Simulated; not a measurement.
# YbSe2Na, a composed functional: a self-consistent calculation at fixed positions

Program: an electronic-structure code (development build), plane waves with its own PAW datasets. The cell is a known structure type with other elements put in, then strained and with its atoms displaced. It was generated, and needn't be a real material.

## Input

Lengths are in Å, energies in eV and positions fractional. Keys for the starting density, mixing and convergence are left out.

```yaml
crystal:
  lattice:
    - [4.132321, 0.007334, 0.022355]
    - [-2.059809, 3.339835, -0.034492]
    - [-2.026346, 1.065437, 6.504833]
  atoms:
    - { symbol: Yb, position: [0.917162, 0.941619, 0.00204] }
    - { symbol: Se, position: [0.27443, 0.727016, 0.796783] }
    - { symbol: Se, position: [0.648232, 0.184862, 0.177364] }
    - { symbol: Na, position: [0.541233, 0.434686, 0.475026] }
kpoints:
  mp_grid: { grid: [5, 5, 3], shift: [0.0, 0.0, 0.0] }
magnetization:
  spin_polarized: false
scf:
  occupations: { method: tetrahedron }
  lower_state_search: "off"
hamiltonian:
  pseudopotentials: { kind: paw }
  xc: { exchange: { rpw86: 0.78, b88: 0.22 }, correlation: vwn5 }
basis:
  ecutwfc: 420
```

## Result

- Free energy: -26521.0271 eV per cell, -6630.2568 eV per atom (its zero depends on the PAW datasets)
- Valence electrons: 65
- k-points at the start of the run: 38
- Spin: not polarised

Electrons near each atom are the smooth valence density's integral over a sphere (radii in Å: Yb 1.40, Se 1.40, Na 1.40). The spheres may overlap, only waves up to 11 Å⁻¹ are summed, and the values aren't ionic charges.

| Atom | Electrons |
|---|---|
| Yb 1 | 22.44 |
| Se 2 | 15.31 |
| Se 3 | 15.41 |
| Na 4 | 8.27 |

Long-wave Fourier components of the smooth valence density, as its integral over the cell times exp(-iG·r), in electrons:

| h k l | d, Å | Re | Im |
|---|---|---|---|
| 0 0 1 | 6.523 | 24.3 | -0.67 |
| 1 0 0 | 3.467 | -0.38 | 8.45 |
| 1 -1 -1 | 3.444 | 10.1 | 8.40 |
| 1 -1 0 | 3.321 | -0.01 | -0.86 |
| 1 0 -1 | 3.311 | -1.81 | 2.27 |
| 0 1 0 | 3.303 | 12.8 | 4.29 |
| 0 0 2 | 3.261 | 6.98 | -1.09 |
| 0 1 1 | 3.150 | 2.98 | 2.56 |
| 1 0 1 | 2.861 | 35.0 | 12.0 |
| 1 -1 -2 | 2.829 | 37.6 | -6.21 |
| 0 1 -1 | 2.778 | 40.6 | 11.4 |
| 1 -1 1 | 2.635 | -2.45 | 4.69 |
| 1 0 -2 | 2.615 | 0.72 | 10.7 |
| 0 1 2 | 2.525 | -4.38 | -5.56 |

This state isn't known to be the ground state.
